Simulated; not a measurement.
# AsF2, PBE: a self-consistent calculation at fixed positions

Program: an electronic-structure code (development build), plane waves with its own PAW datasets. The system is an isolated atom, molecule or cluster in a periodic box.

## Input

Lengths are in Å, energies in eV and positions fractional. Keys for the starting density, mixing and convergence are left out.

```yaml
crystal:
  lattice:
    - [9.481717, 0.0, 0.0]
    - [0.0, 9.192126, 0.0]
    - [0.0, 0.0, 8.182964]
  atoms:
    - { symbol: As, position: [0.433482241, 0.592225035, 0.470642751], spin: 1.0 }
    - { symbol: F, position: [0.39247263, 0.407774965, 0.529357249] }
    - { symbol: F, position: [0.60752737, 0.573801162, 0.513253632] }
kpoints:
  mp_grid: { grid: [1, 1, 1], shift: [0.0, 0.0, 0.0] }
magnetization:
  spin_polarized: true
scf:
  occupations: { method: gaussian, width: 0.0271 }
hamiltonian:
  pseudopotentials: { kind: paw }
  xc: pbe
basis:
  ecutwfc: 420
```

## Result

- Free energy: -6471.5326 eV per cell, -2157.1775 eV per atom (its zero depends on the PAW datasets)
- Energy extrapolated to zero smearing: -6471.5326 eV per cell
- Valence electrons: 29
- k-points at the start of the run: 1
- Spin: collinear
- Total spin moment of the cell: about 1.0 μB

Electrons near each atom are the smooth valence density's integral over a sphere (radii in Å: As 1.40, F 0.96). The spheres may overlap, only waves up to 11 Å⁻¹ are summed, and the values aren't ionic charges. The spin moments are the program's own, from other spheres that don't overlap.

| Atom | Electrons | Spin moment, μB |
|---|---|---|
| As 1 | 14.73 | 0.11 |
| F 2 | 6.68 | 0.05 |
| F 3 | 6.75 | 0.06 |

Long-wave Fourier components of the smooth valence density, as its integral over the cell times exp(-iG·r), in electrons:

| h k l | d, Å | Re | Im |
|---|---|---|---|
| 1 0 0 | 9.482 | -23.6 | -5.70 |
| 0 1 0 | 9.192 | -23.7 | 6.88 |
| 0 0 1 | 8.183 | -27.1 | -0.65 |
| 1 1 0 | 6.600 | 18.0 | -1.82 |
| 1 -1 0 | 6.600 | 20.5 | 10.4 |
| 1 0 1 | 6.195 | 21.5 | 6.00 |
| 1 0 -1 | 6.195 | 22.6 | 4.39 |
| 0 1 1 | 6.112 | 23.9 | -5.89 |
| 0 1 -1 | 6.112 | 20.5 | -6.88 |
| 1 1 1 | 5.137 | -17.8 | 0.08 |
| 1 1 -1 | 5.137 | -15.8 | 3.46 |
| 1 -1 1 | 5.137 | -17.4 | -9.13 |
| 1 -1 -1 | 5.137 | -21.3 | -10.0 |
| 2 0 0 | 4.741 | 10.9 | 9.19 |

This state isn't known to be the ground state.
